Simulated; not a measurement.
# Cl, r2SCAN50: a self-consistent calculation at fixed positions

Program: an electronic-structure code (development build), plane waves with its own PAW datasets. The system is an isolated atom, molecule or cluster in a periodic box.

## Input

Lengths are in Å, energies in eV and positions fractional. Keys for the starting density, mixing and convergence are left out.

```yaml
crystal:
  lattice:
    - [10.856511, 0.0, 0.0]
    - [0.0, 10.856511, 0.0]
    - [0.0, 0.0, 10.856511]
  atoms:
    - { symbol: Cl, position: [0.5, 0.5, 0.5], spin: 1.0 }
kpoints:
  mp_grid: { grid: [1, 1, 1], shift: [0, 0, 0] }
magnetization:
  spin_polarized: true
scf:
  occupations: { method: fermi_dirac }
hamiltonian:
  pseudopotentials: { kind: paw }
  xc: r2scan50
basis:
  ecutwfc: 500
```

## Result

- Free energy: -1082.0506 eV per cell, -1082.0506 eV per atom (its zero depends on the PAW datasets)
- Energy extrapolated to zero smearing: -1082.0506 eV per cell
- Valence electrons: 7
- k-points at the start of the run: 1
- Spin: collinear
- Total spin moment of the cell: about 1.0 μB

Electrons near each atom are the smooth valence density's integral over a sphere (radii in Å: Cl 1.28). The spheres may overlap, only waves up to 11 Å⁻¹ are summed, and the values aren't ionic charges. The spin moments are the program's own, from other spheres that don't overlap.

| Atom | Electrons | Spin moment, μB |
|---|---|---|
| Cl 1 | 5.84 | 1.00 |

Long-wave Fourier components of the smooth valence density, as its integral over the cell times exp(-iG·r), in electrons:

| h k l | d, Å | Re | Im |
|---|---|---|---|
| 0 0 1 | 10.857 | -6.63 | 0.00 |
| 0 1 0 | 10.857 | -6.61 | 0.00 |
| 1 0 0 | 10.857 | -6.59 | 0.00 |
| 0 1 1 | 7.677 | 6.33 | 0.00 |
| 0 1 -1 | 7.677 | 6.21 | 0.00 |
| 1 0 1 | 7.677 | 6.24 | 0.00 |
| 1 0 -1 | 7.677 | 6.26 | 0.00 |
| 1 1 0 | 7.677 | 6.22 | 0.00 |
| 1 -1 0 | 7.677 | 6.23 | 0.00 |
| 1 1 1 | 6.268 | -5.94 | 0.00 |
| 1 1 -1 | 6.268 | -5.85 | 0.00 |
| 1 -1 1 | 6.268 | -5.84 | 0.00 |
| 1 -1 -1 | 6.268 | -5.98 | 0.00 |
| 0 0 2 | 5.428 | 5.66 | 0.00 |

This state isn't known to be the ground state.
